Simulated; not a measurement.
# Cs4Br4, a composed functional: a self-consistent calculation at fixed positions

Program: an electronic-structure code (development build), plane waves with its own PAW datasets. The cell is strained, with displaced atoms. It was generated, and needn't be a real material.

## Input

Lengths are in Å, energies in eV and positions fractional. Keys for the starting density, mixing and convergence are left out.

```yaml
crystal:
  lattice:
    - [8.236344, 4.237325, -0.043398]
    - [-0.122399, 8.719448, -0.274109]
    - [0.046829, -0.137055, 4.218918]
  atoms:
    - { symbol: Cs, position: [0.017516, 0.002773, 0.006711] }
    - { symbol: Cs, position: [0.015101, 0.488134, 0.976653] }
    - { symbol: Cs, position: [0.509974, 0.231278, 0.963932] }
    - { symbol: Cs, position: [0.49554, 0.741088, 0.984134] }
    - { symbol: Br, position: [0.251567, 0.1092, 0.506299] }
    - { symbol: Br, position: [0.255618, 0.636276, 0.507393] }
    - { symbol: Br, position: [0.75624, 0.384118, 0.517873] }
    - { symbol: Br, position: [0.749121, 0.880853, 0.477956] }
kpoints:
  mp_grid: { grid: [2, 3, 4], shift: [0.5, 0.5, 0.5] }
magnetization:
  spin_polarized: false
scf:
  occupations: { method: fermi_dirac }
  lower_state_search: "off"
hamiltonian:
  pseudopotentials: { kind: paw }
  xc: { exchange: { b88: 0.88, rpw86: 0.12 }, correlation: pbe }
basis:
  ecutwfc: 420
```

## Result

- Free energy: -33995.2913 eV per cell, -4249.4114 eV per atom (its zero depends on the PAW datasets)
- Energy extrapolated to zero smearing: -33995.2913 eV per cell
- Valence electrons: 64
- k-points at the start of the run: 12
- Spin: not polarised

Electrons near each atom are the smooth valence density's integral over a sphere (radii in Å: Cs 1.40, Br 1.40). The spheres may overlap, only waves up to 11 Å⁻¹ are summed, and the values aren't ionic charges.

| Atom | Electrons |
|---|---|
| Cs 1 | 6.71 |
| Cs 2 | 6.70 |
| Cs 3 | 6.70 |
| Cs 4 | 6.71 |
| Br 5 | 6.12 |
| Br 6 | 6.11 |
| Br 7 | 6.10 |
| Br 8 | 6.10 |

Long-wave Fourier components of the smooth valence density, as its integral over the cell times exp(-iG·r), in electrons:

| h k l | d, Å | Re | Im |
|---|---|---|---|
| 1 0 0 | 8.294 | -0.14 | -1.25 |
| 0 1 0 | 7.796 | 1.15 | 0.26 |
| 1 1 0 | 7.620 | 0.72 | -1.92 |
| 1 -1 0 | 4.727 | -1.40 | 0.13 |
| 2 1 0 | 4.609 | -1.19 | -1.85 |
| 1 2 0 | 4.352 | 1.40 | 2.13 |
| 0 0 1 | 4.212 | 1.15 | 2.40 |
| 2 0 0 | 4.147 | 1.00 | -1.60 |
| 0 2 0 | 3.898 | 1.15 | -0.94 |
| 0 1 -1 | 3.813 | -1.37 | 0.67 |
| 2 2 0 | 3.810 | -0.99 | -2.59 |
| 1 0 1 | 3.788 | 0.55 | -1.65 |
| 1 1 -1 | 3.760 | -0.43 | 0.31 |
| 1 0 -1 | 3.724 | -0.36 | 0.24 |

This state isn't known to be the ground state.
